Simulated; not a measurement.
# Br2Sm2Bi4O8, PBE: a self-consistent calculation at fixed positions

Program: an electronic-structure code (development build), plane waves with its own PAW datasets. The cell is a slab in vacuum. It was generated, and needn't be a real material.

## Input

Lengths are in Å, energies in eV and positions fractional. Keys for the starting density, mixing and convergence are left out.

```yaml
crystal:
  lattice:
    - [3.981988, 0.0, 0.0]
    - [0.016051, -9.388618, 0.0]
    - [0.0, 0.0, 15.041584]
  atoms:
    - { symbol: Br, position: [0.102104, 0.524751, 0.205313] }
    - { symbol: Br, position: [0.003989, 0.51139, 0.462113] }
    - { symbol: Sm, position: [0.005003, 0.993041, 0.210109] }
    - { symbol: Sm, position: [0.991235, 0.015595, 0.458438] }
    - { symbol: Bi, position: [0.481271, 0.746233, 0.062338] }
    - { symbol: Bi, position: [0.509622, 0.738092, 0.313971] }
    - { symbol: Bi, position: [0.503145, 0.284242, 0.06422] }
    - { symbol: Bi, position: [0.444699, 0.261663, 0.330067] }
    - { symbol: O, position: [0.56497, 0.855928, 0.200614] }
    - { symbol: O, position: [0.473188, 0.828873, 0.460584] }
    - { symbol: O, position: [0.091373, 0.839908, 0.059992] }
    - { symbol: O, position: [0.930703, 0.821846, 0.333903] }
    - { symbol: O, position: [0.515697, 0.143457, 0.185352] }
    - { symbol: O, position: [0.496703, 0.166774, 0.472787] }
    - { symbol: O, position: [0.993214, 0.177241, 0.072072] }
    - { symbol: O, position: [0.066305, 0.152987, 0.351957] }
kpoints:
  mp_grid: { grid: [5, 2, 1], shift: [0.0, 0.0, 0.0] }
magnetization:
  spin_polarized: false
scf:
  occupations: { method: fermi_dirac }
  lower_state_search: "off"
hamiltonian:
  pseudopotentials: { kind: paw }
  xc: pbe
basis:
  ecutwfc: 420
```

## Result

- Free energy: -76171.4849 eV per cell, -4760.7178 eV per atom (its zero depends on the PAW datasets)
- Energy extrapolated to zero smearing: -76170.7017 eV per cell
- Valence electrons: 154
- k-points at the start of the run: 6
- Spin: not polarised

Electrons near each atom are the smooth valence density's integral over a sphere (radii in Å: Br 1.40, Sm 1.40, Bi 1.40, O 0.95). The spheres may overlap, only waves up to 11 Å⁻¹ are summed, and the values aren't ionic charges.

| Atom | Electrons |
|---|---|
| Br 1 | 6.04 |
| Br 2 | 5.92 |
| Sm 3 | 13.71 |
| Sm 4 | 13.68 |
| Bi 5 | 13.17 |
| Bi 6 | 13.15 |
| Bi 7 | 12.66 |
| Bi 8 | 12.99 |
| O 9 | 5.76 |
| O 10 | 5.44 |
| O 11 | 5.78 |
| O 12 | 5.78 |
| O 13 | 5.60 |
| O 14 | 5.52 |
| O 15 | 5.56 |
| O 16 | 5.87 |

Long-wave Fourier components of the smooth valence density, as its integral over the cell times exp(-iG·r), in electrons:

| h k l | d, Å | Re | Im |
|---|---|---|---|
| 0 0 1 | 15.042 | -5.16 | -92.7 |
| 0 1 0 | 9.389 | 35.7 | 1.26 |
| 0 1 1 | 7.965 | -5.99 | -19.7 |
| 0 1 -1 | 7.965 | -11.3 | 24.6 |
| 0 0 2 | 7.521 | 7.78 | 0.63 |
| 0 1 2 | 5.870 | 0.54 | -4.92 |
| 0 1 -2 | 5.870 | -0.53 | -5.47 |
| 0 0 3 | 5.014 | 1.08 | -29.9 |
| 0 2 0 | 4.694 | -28.8 | 0.11 |
| 0 2 1 | 4.481 | -18.2 | 24.8 |
| 0 2 -1 | 4.481 | -18.7 | -9.98 |
| 0 1 3 | 4.423 | -21.1 | -1.34 |
| 0 1 -3 | 4.423 | -7.83 | 5.84 |
| 0 2 2 | 3.982 | -2.44 | -3.03 |

This state isn't known to be the ground state.
